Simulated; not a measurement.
# TbMg, PBEsol: a self-consistent calculation at fixed positions

Program: an electronic-structure code (development build), plane waves with its own PAW datasets. The cell is a slab in vacuum. It was generated, and needn't be a real material.

## Input

Lengths are in Å, energies in eV and positions fractional. Keys for the starting density, mixing and convergence are left out.

```yaml
crystal:
  lattice:
    - [3.737823, 0.0, 0.0]
    - [-0.037525, -3.662147, 0.0]
    - [0.0, 0.0, 18.7202117]
  atoms:
    - { symbol: Tb, position: [0.439198, 0.518171, 0.54594531], spin: 2.26 }
    - { symbol: Mg, position: [0.961073, 0.001959, 0.4540547], spin: 2.26 }
kpoints:
  mp_grid: { grid: [5, 5, 1], shift: [0.0, 0.5, 0.0] }
magnetization:
  spin_polarized: true
scf:
  occupations: { method: cold, width: 0.1971 }
hamiltonian:
  pseudopotentials: { kind: paw }
  xc: pbesol
efield:
  axis: 3
  dipole_correction: true
  amplitude: 0.22
basis:
  ecutwfc: 420
```

## Result

- Free energy: -11747.5497 eV per cell, -5873.7749 eV per atom (its zero depends on the PAW datasets)
- Energy extrapolated to zero smearing: -11747.5242 eV per cell
- Valence electrons: 29
- k-points at the start of the run: 13
- Spin: collinear
- Total spin moment of the cell: about 6.7 μB

Electrons near each atom are the smooth valence density's integral over a sphere (radii in Å: Tb 1.40, Mg 1.40). The spheres may overlap, only waves up to 11 Å⁻¹ are summed, and the values aren't ionic charges. The spin moments are the program's own, from other spheres that don't overlap.

| Atom | Electrons | Spin moment, μB |
|---|---|---|
| Tb 1 | 16.75 | 6.00 |
| Mg 2 | 8.89 | 0.08 |

Long-wave Fourier components of the smooth valence density, as its integral over the cell times exp(-iG·r), in electrons:

| h k l | d, Å | Re | Im |
|---|---|---|---|
| 0 0 1 | 18.720 | -27.4 | 2.47 |
| 0 0 2 | 9.360 | 22.9 | -4.47 |
| 0 0 3 | 6.240 | -16.7 | 5.71 |
| 0 0 4 | 4.680 | 9.66 | -6.08 |
| 0 0 5 | 3.744 | -2.88 | 5.68 |
| 1 0 0 | 3.738 | -4.78 | -3.06 |
| 1 0 1 | 3.665 | 6.39 | -2.56 |
| 1 0 -1 | 3.665 | 2.64 | 8.36 |
| 0 1 0 | 3.662 | -5.31 | 1.39 |
| 0 1 1 | 3.594 | 4.59 | -7.04 |
| 0 1 -1 | 3.594 | 5.46 | 4.39 |
| 1 0 2 | 3.471 | -7.29 | 7.79 |
| 1 0 -2 | 3.471 | -0.26 | -12.7 |
| 0 1 2 | 3.410 | -3.38 | 11.8 |

This state isn't known to be the ground state. An open f shell has many self-consistent states, and a run often ends in a higher one.
